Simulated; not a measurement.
# Br4Rb2PI2, revPBE: a self-consistent calculation at fixed positions

Program: an electronic-structure code (development build), plane waves with its own PAW datasets. The cell is a crystal's, with a point defect. It was generated, and needn't be a real material.

## Input

Lengths are in Å, energies in eV and positions fractional. Keys for the starting density, mixing and convergence are left out.

```yaml
crystal:
  lattice:
    - [-4.437096, 4.135156, 4.41833]
    - [4.519936, -4.261213, 4.613035]
    - [4.319145, 4.143262, -4.535823]
  atoms:
    - { symbol: Br, position: [0.209954, 0.189882, 0.402679] }
    - { symbol: Br, position: [0.233542, 0.823047, 0.052014] }
    - { symbol: Br, position: [0.775071, 0.780629, 0.5988] }
    - { symbol: Br, position: [0.810211, 0.254592, 0.02083] }
    - { symbol: Rb, position: [0.204581, 0.727975, 0.509674] }
    - { symbol: Rb, position: [0.764663, 0.234852, 0.466099] }
    - { symbol: P, position: [0.386342, 0.314063, 0.998351] }
    - { symbol: I, position: [0.634668, 0.647227, 0.989108] }
    - { symbol: I, position: [0.016312, 0.020483, 0.018746] }
kpoints:
  mp_grid: { grid: [3, 3, 3], shift: [0.5, 0.0, 0.0] }
magnetization:
  spin_polarized: false
scf:
  occupations: { method: cold, width: 0.0692 }
  lower_state_search: "off"
hamiltonian:
  pseudopotentials: { kind: paw }
  xc: revpbe
basis:
  ecutwfc: 420
```

## Result

- Free energy: -33493.5318 eV per cell, -3721.5035 eV per atom (its zero depends on the PAW datasets)
- Energy extrapolated to zero smearing: -33493.5265 eV per cell
- Valence electrons: 85
- k-points at the start of the run: 14
- Spin: not polarised

Electrons near each atom are the smooth valence density's integral over a sphere (radii in Å: Br 1.40, Rb 1.40, P 1.39, I 1.40). The spheres may overlap, only waves up to 11 Å⁻¹ are summed, and the values aren't ionic charges.

| Atom | Electrons |
|---|---|
| Br 1 | 6.31 |
| Br 2 | 6.13 |
| Br 3 | 6.16 |
| Br 4 | 6.06 |
| Rb 5 | 7.44 |
| Rb 6 | 7.44 |
| P 7 | 3.98 |
| I 8 | 15.07 |
| I 9 | 15.26 |

Long-wave Fourier components of the smooth valence density, as its integral over the cell times exp(-iG·r), in electrons:

| h k l | d, Å | Re | Im |
|---|---|---|---|
| 0 1 0 | 6.370 | 9.30 | 6.02 |
| 1 0 -1 | 6.261 | 6.28 | 9.83 |
| 0 1 -1 | 6.186 | 12.1 | 8.93 |
| 1 -1 0 | 6.123 | 20.1 | -1.52 |
| 1 0 0 | 6.017 | 9.21 | 7.03 |
| 0 0 1 | 5.959 | 20.8 | -4.21 |
| 1 1 -1 | 4.514 | 15.6 | -12.8 |
| 1 -1 -1 | 4.418 | 25.0 | -2.89 |
| 1 -1 1 | 4.137 | 22.9 | 1.62 |
| 0 2 -1 | 3.691 | 16.2 | -5.95 |
| 1 -2 0 | 3.651 | 1.94 | -7.53 |
| 1 1 -2 | 3.613 | 17.7 | -8.30 |
| 1 1 0 | 3.584 | 18.0 | -13.3 |
| 2 0 -1 | 3.578 | 19.2 | -7.88 |

This state isn't known to be the ground state.
